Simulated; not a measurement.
# LaO6Sr2Ru, LDA with spin-orbit coupling: a self-consistent calculation at fixed positions

Program: an electronic-structure code (development build), plane waves with its own PAW datasets. The cell is a known structure type with other elements put in, then strained and with its atoms displaced. It was generated, and needn't be a real material.

## Input

Lengths are in Å, energies in eV and positions fractional. Keys for the starting density, mixing and convergence are left out.

```yaml
crystal:
  lattice:
    - [2.855738, 2.894687, 4.099713]
    - [2.872031, -2.868965, 4.08624]
    - [5.800327, -0.013181, -0.01781]
  atoms:
    - { symbol: La, position: [0.500591, 0.521735, 0.000619] }
    - { symbol: O, position: [0.189776, 0.757837, 0.302354] }
    - { symbol: O, position: [0.809131, 0.26886, 0.676572] }
    - { symbol: O, position: [0.777142, 0.258894, 0.25061] }
    - { symbol: O, position: [0.213611, 0.745523, 0.752394] }
    - { symbol: Sr, position: [0.759632, 0.730515, 0.257204] }
    - { symbol: Sr, position: [0.252716, 0.282535, 0.704024] }
    - { symbol: Ru, position: [0.982384, 0.978385, 0.518494] }
    - { symbol: O, position: [0.2591, 0.191519, 0.271718] }
    - { symbol: O, position: [0.751015, 0.811082, 0.718629] }
kpoints:
  mp_grid: { grid: [4, 4, 4], shift: [0.0, 0.5, 0.0] }
magnetization:
  noncollinear: true
  spin_orbit: true
scf:
  occupations: { method: fermi_dirac }
hamiltonian:
  pseudopotentials: { kind: paw_fr }
  xc: lda
basis:
  ecutwfc: 420
```

## Result

- Free energy: -22069.4012 eV per cell, -2206.9401 eV per atom (its zero depends on the PAW datasets)
- Energy extrapolated to zero smearing: -22069.3029 eV per cell
- Valence electrons: 83
- k-points at the start of the run: 32
- Spin: spinor wavefunctions, with every site's spin moment under 0.01 μB

Electrons near each atom are the smooth valence density's integral over a sphere (radii in Å: La 1.40, O 0.95, Sr 1.40, Ru 1.40). The spheres may overlap, only waves up to 11 Å⁻¹ are summed, and the values aren't ionic charges.

| Atom | Electrons |
|---|---|
| La 1 | 8.74 |
| O 2 | 5.80 |
| O 3 | 5.69 |
| O 4 | 5.71 |
| O 5 | 5.72 |
| Sr 6 | 8.02 |
| Sr 7 | 8.02 |
| Ru 8 | 17.18 |
| O 9 | 5.64 |
| O 10 | 5.95 |

Long-wave Fourier components of the smooth valence density, as its integral over the cell times exp(-iG·r), in electrons:

| h k l | d, Å | Re | Im |
|---|---|---|---|
| 0 0 1 | 4.763 | -13.6 | 0.70 |
| 1 0 0 | 4.732 | 11.5 | 1.38 |
| 1 1 1 | 4.710 | -9.40 | -2.45 |
| 0 1 0 | 4.700 | 6.25 | 2.58 |
| 1 1 0 | 4.102 | 15.2 | 2.72 |
| 0 1 1 | 4.098 | -16.3 | 1.48 |
| 1 0 1 | 4.078 | -16.0 | 0.65 |
| 1 0 -1 | 2.919 | -15.1 | -1.94 |
| 1 1 2 | 2.900 | 13.6 | 0.76 |
| 0 1 -1 | 2.897 | -12.5 | 0.49 |
| 2 1 1 | 2.887 | -12.9 | -1.62 |
| 1 -1 0 | 2.882 | 12.7 | -1.01 |
| 1 2 1 | 2.880 | -13.4 | -2.22 |
| 1 1 -1 | 2.485 | -2.17 | -3.07 |

This state isn't known to be the ground state.
